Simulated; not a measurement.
# Pb2Pd4Gd4, r2SCAN: a self-consistent calculation at fixed positions

Program: an electronic-structure code (development build), plane waves with its own PAW datasets. The cell is strained, with displaced atoms. It was generated, and needn't be a real material.

## Input

Lengths are in Å, energies in eV and positions fractional. Keys for the starting density, mixing and convergence are left out.

```yaml
crystal:
  lattice:
    - [7.508361, -0.020345, -0.025531]
    - [-0.020345, 7.370608, 0.034187]
    - [-0.012205, 0.016343, 3.623092]
  atoms:
    - { symbol: Pb, position: [0.015826, 0.961589, 0.037688], spin: 0.0 }
    - { symbol: Pb, position: [0.501248, 0.512281, 0.969366], spin: 0.0 }
    - { symbol: Pd, position: [0.368027, 0.880213, 0.032991], spin: 1.0 }
    - { symbol: Pd, position: [0.140855, 0.368897, 0.036861], spin: 1.0 }
    - { symbol: Pd, position: [0.634233, 0.152051, 0.029363], spin: 1.0 }
    - { symbol: Pd, position: [0.887161, 0.639895, 0.94476], spin: 1.0 }
    - { symbol: Gd, position: [0.183135, 0.66399, 0.478169], spin: 7.0 }
    - { symbol: Gd, position: [0.315116, 0.168214, 0.549314], spin: 7.0 }
    - { symbol: Gd, position: [0.815903, 0.319317, 0.52656], spin: 7.0 }
    - { symbol: Gd, position: [0.678628, 0.820931, 0.534607], spin: 7.0 }
kpoints:
  mp_grid: { grid: [3, 3, 5], shift: [0.0, 0.5, 0.0] }
magnetization:
  spin_polarized: true
scf:
  occupations: { method: fermi_dirac }
hamiltonian:
  pseudopotentials: { kind: paw }
  xc: r2scan
basis:
  ecutwfc: 500
```

## Result

- Free energy: -89175.5308 eV per cell, -8917.5531 eV per atom (its zero depends on the PAW datasets)
- Energy extrapolated to zero smearing: -89175.4431 eV per cell
- Valence electrons: 172
- k-points at the start of the run: 23
- Spin: collinear
- Total spin moment of the cell: about 29.1 μB

Electrons near each atom are the smooth valence density's integral over a sphere (radii in Å: Pb 1.40, Pd 1.40, Gd 1.40). The spheres may overlap, only waves up to 11 Å⁻¹ are summed, and the values aren't ionic charges. The spin moments are the program's own, from other spheres that don't overlap.

| Atom | Electrons | Spin moment, μB |
|---|---|---|
| Pb 1 | 12.35 | -0.02 |
| Pb 2 | 12.30 | -0.03 |
| Pd 3 | 17.64 | 0.00 |
| Pd 4 | 17.59 | -0.01 |
| Pd 5 | 17.61 | -0.01 |
| Pd 6 | 17.69 | 0.00 |
| Gd 7 | 15.98 | 7.01 |
| Gd 8 | 15.92 | 7.02 |
| Gd 9 | 15.92 | 7.00 |
| Gd 10 | 15.90 | 6.99 |

Long-wave Fourier components of the smooth valence density, as its integral over the cell times exp(-iG·r), in electrons:

| h k l | d, Å | Re | Im |
|---|---|---|---|
| 1 0 0 | 7.508 | 0.46 | -3.27 |
| 0 1 0 | 7.370 | -0.72 | 2.05 |
| 1 -1 0 | 5.274 | -18.0 | -4.86 |
| 1 1 0 | 5.245 | -16.0 | 3.24 |
| 2 0 0 | 3.754 | -17.8 | -2.57 |
| 0 2 0 | 3.685 | -17.6 | 1.36 |
| 0 0 1 | 3.623 | 22.2 | 2.53 |
| 2 -1 0 | 3.353 | 5.87 | -5.21 |
| 2 1 0 | 3.338 | -8.44 | 9.21 |
| 1 -2 0 | 3.315 | -3.27 | -10.6 |
| 1 2 0 | 3.301 | 1.77 | -5.50 |
| 1 0 -1 | 3.272 | 7.64 | -1.26 |
| 0 1 1 | 3.263 | -0.98 | -3.86 |
| 1 0 1 | 3.254 | -7.43 | -3.43 |

This state isn't known to be the ground state.
